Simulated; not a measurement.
# Ca2H2I2, PBE with spin-orbit coupling: a self-consistent calculation at fixed positions

Program: an electronic-structure code (development build), plane waves with its own PAW datasets. The cell is strained, with displaced atoms. It was generated, and needn't be a real material.

## Input

Lengths are in Å, energies in eV and positions fractional. Keys for the starting density, mixing and convergence are left out.

```yaml
crystal:
  lattice:
    - [4.0068, -0.02036, -0.013382]
    - [-0.02036, 4.025341, -0.012802]
    - [-0.029391, -0.028118, 8.796968]
  atoms:
    - { symbol: Ca, position: [0.988928, 0.521819, 0.144927] }
    - { symbol: Ca, position: [0.473024, 0.021957, 0.82788] }
    - { symbol: H, position: [0.000157, 0.999421, 0.991035] }
    - { symbol: H, position: [0.501472, 0.493952, 0.002959] }
    - { symbol: I, position: [0.970218, 0.489008, 0.662058] }
    - { symbol: I, position: [0.49986, 0.036403, 0.286898] }
kpoints:
  mp_grid: { grid: [5, 5, 2], shift: [0.0, 0.0, 0.0] }
magnetization:
  noncollinear: true
  spin_orbit: true
scf:
  occupations: { method: fermi_dirac }
hamiltonian:
  pseudopotentials: { kind: paw_fr }
  xc: pbe
basis:
  ecutwfc: 420
```

## Result

- Free energy: -18703.7643 eV per cell, -3117.2940 eV per atom (its zero depends on the PAW datasets)
- Energy extrapolated to zero smearing: -18703.7643 eV per cell
- Valence electrons: 56
- k-points at the start of the run: 26
- Spin: spinor wavefunctions, with every site's spin moment under 0.01 μB

Electrons near each atom are the smooth valence density's integral over a sphere (radii in Å: Ca 1.40, H 0.66, I 1.40). The spheres may overlap, only waves up to 11 Å⁻¹ are summed, and the values aren't ionic charges.

| Atom | Electrons |
|---|---|
| Ca 1 | 8.44 |
| Ca 2 | 8.37 |
| H 3 | 0.64 |
| H 4 | 0.64 |
| I 5 | 15.18 |
| I 6 | 15.21 |

Long-wave Fourier components of the smooth valence density, as its integral over the cell times exp(-iG·r), in electrons:

| h k l | d, Å | Re | Im |
|---|---|---|---|
| 0 0 1 | 8.797 | -0.11 | -1.08 |
| 0 0 2 | 4.398 | -21.4 | -6.78 |
| 0 1 0 | 4.025 | -0.31 | -3.76 |
| 1 0 0 | 4.007 | -0.12 | 1.65 |
| 0 1 -1 | 3.669 | 3.03 | 11.6 |
| 1 0 -1 | 3.655 | -1.83 | -12.1 |
| 0 1 1 | 3.651 | 2.17 | -9.34 |
| 1 0 1 | 3.637 | -2.95 | 9.36 |
| 0 1 -2 | 2.979 | -7.74 | -20.8 |
| 1 0 -2 | 2.972 | 3.39 | 22.7 |
| 0 1 2 | 2.960 | -4.17 | 25.9 |
| 1 0 2 | 2.952 | 9.00 | -23.4 |
| 0 0 3 | 2.932 | 7.13 | 5.76 |
| 1 -1 0 | 2.854 | -27.8 | -6.10 |

This state isn't known to be the ground state.
